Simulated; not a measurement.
# N4As2Ho2, PBE: a self-consistent calculation at fixed positions

Program: an electronic-structure code (development build), plane waves with its own PAW datasets. The cell is a known structure type with other elements put in, then strained and with its atoms displaced. It was generated, and needn't be a real material.

## Input

Lengths are in Å, energies in eV and positions fractional. Keys for the starting density, mixing and convergence are left out.

```yaml
crystal:
  lattice:
    - [0.00189, 4.964673, -0.019173]
    - [4.952572, 0.00189, 0.008828]
    - [2.470363, 2.498197, -3.8062]
  atoms:
    - { symbol: "N", position: [0.392962, 0.331582, 0.724693] }
    - { symbol: "N", position: [0.696738, 0.119108, 0.243031] }
    - { symbol: "N", position: [0.847527, 0.92544, 0.789386] }
    - { symbol: "N", position: [0.026725, 0.633415, 0.230981] }
    - { symbol: As, position: [0.010564, 0.976422, 0.022551] }
    - { symbol: As, position: [0.732115, 0.253316, 0.492372] }
    - { symbol: Ho, position: [0.471474, 0.496694, 0.014683] }
    - { symbol: Ho, position: [0.255577, 0.741215, 0.484058] }
kpoints:
  mp_grid: { grid: [4, 4, 5], shift: [0.5, 0.5, 0.0] }
magnetization:
  spin_polarized: false
scf:
  occupations: { method: fermi_dirac }
  lower_state_search: "off"
hamiltonian:
  pseudopotentials: { kind: paw }
  xc: pbe
basis:
  ecutwfc: 420
```

## Result

- Free energy: -33877.9650 eV per cell, -4234.7456 eV per atom (its zero depends on the PAW datasets)
- Energy extrapolated to zero smearing: -33877.4277 eV per cell
- Valence electrons: 92
- k-points at the start of the run: 40
- Spin: not polarised

Electrons near each atom are the smooth valence density's integral over a sphere (radii in Å: N 1.02, As 1.40, Ho 1.40). The spheres may overlap, only waves up to 11 Å⁻¹ are summed, and the values aren't ionic charges.

| Atom | Electrons |
|---|---|
| N 1 | 5.29 |
| N 2 | 5.22 |
| N 3 | 5.05 |
| N 4 | 5.62 |
| As 5 | 16.30 |
| As 6 | 15.89 |
| Ho 7 | 19.56 |
| Ho 8 | 19.52 |

Long-wave Fourier components of the smooth valence density, as its integral over the cell times exp(-iG·r), in electrons:

| h k l | d, Å | Re | Im |
|---|---|---|---|
| 1 0 1 | 4.172 | -0.07 | -1.36 |
| 0 1 0 | 4.156 | -3.96 | 4.58 |
| 0 1 1 | 4.143 | 0.62 | -0.64 |
| 1 0 0 | 4.142 | -4.44 | -4.42 |
| 0 0 1 | 3.801 | 0.94 | -5.34 |
| 1 1 1 | 3.508 | -0.55 | -1.04 |
| 1 -1 0 | 3.505 | 0.28 | -0.24 |
| 1 -1 1 | 2.587 | 40.7 | 10.2 |
| 1 1 2 | 2.582 | 42.6 | -7.41 |
| 1 1 0 | 2.574 | 41.5 | 15.5 |
| 1 -1 -1 | 2.566 | 42.0 | -9.24 |
| 2 0 1 | 2.482 | 31.5 | 2.64 |
| 0 2 1 | 2.476 | 30.6 | 3.21 |
| 1 0 2 | 2.264 | -5.64 | -7.01 |

This state isn't known to be the ground state.
